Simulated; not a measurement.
# O2NaTi, PBE0: a self-consistent calculation at fixed positions

Program: an electronic-structure code (development build), plane waves with its own PAW datasets. The cell is a known structure type with other elements put in, at an estimated volume. It was generated, and needn't be a real material.

## Input

Lengths are in Å, energies in eV and positions fractional. Keys for the starting density, mixing and convergence are left out.

```yaml
crystal:
  lattice:
    - [0.0, 2.92133121, 0.0]
    - [2.87536602, -1.4606651, 0.0]
    - [-0.58196808, 1.4606651, -5.4292219]
  atoms:
    - { symbol: O, position: [0.278, 0.761, 0.205] }
    - { symbol: O, position: [0.722, 0.239, 0.795] }
    - { symbol: Na, position: [0.5, 0.5, 0.5] }
    - { symbol: Ti, position: [0.0, 0.0, 0.0], spin: 1.0 }
kpoints:
  mp_grid: { grid: [7, 6, 4], shift: [0, 0, 0] }
magnetization:
  spin_polarized: true
scf:
  occupations: { method: fermi_dirac }
hamiltonian:
  pseudopotentials: { kind: paw }
  xc: pbe0
basis:
  ecutwfc: 420
```

## Result

- Free energy: -5125.5363 eV per cell, -1281.3841 eV per atom (its zero depends on the PAW datasets)
- Energy extrapolated to zero smearing: -5125.5363 eV per cell
- Valence electrons: 33
- k-points at the start of the run: 86
- Spin: collinear
- Total spin moment of the cell: about 1.0 μB

Electrons near each atom are the smooth valence density's integral over a sphere (radii in Å: O 0.95, Na 1.40, Ti 1.40). The spheres may overlap, only waves up to 11 Å⁻¹ are summed, and the values aren't ionic charges. The spin moments are the program's own, from other spheres that don't overlap.

| Atom | Electrons | Spin moment, μB |
|---|---|---|
| O 1 | 5.77 | 0.01 |
| O 2 | 5.77 | 0.01 |
| Na 3 | 8.47 | 0.00 |
| Ti 4 | 11.40 | 0.69 |

Long-wave Fourier components of the smooth valence density, as its integral over the cell times exp(-iG·r), in electrons:

| h k l | d, Å | Re | Im |
|---|---|---|---|
| 0 0 1 | 5.429 | 5.06 | 0.00 |
| 0 1 0 | 2.859 | 1.02 | 0.00 |
| 0 0 2 | 2.715 | 5.78 | 0.00 |
| 0 1 -1 | 2.649 | 4.97 | 0.00 |
| 1 0 0 | 2.558 | -1.27 | 0.00 |
| 1 -1 1 | 2.558 | -1.27 | 0.00 |
| 1 0 1 | 2.502 | 4.53 | 0.00 |
| 1 -1 0 | 2.502 | 4.53 | 0.00 |
| 0 1 1 | 2.425 | 19.6 | 0.00 |
| 1 0 -1 | 2.163 | 17.1 | 0.00 |
| 1 -1 2 | 2.163 | 17.1 | 0.00 |
| 0 1 -2 | 2.083 | -4.33 | 0.00 |
| 1 -1 -1 | 2.066 | -2.82 | 0.00 |
| 1 0 2 | 2.066 | -2.82 | 0.00 |

This state isn't known to be the ground state. A hybrid can settle in a wrong state on a partly filled d or f shell, so these values are doubtful.
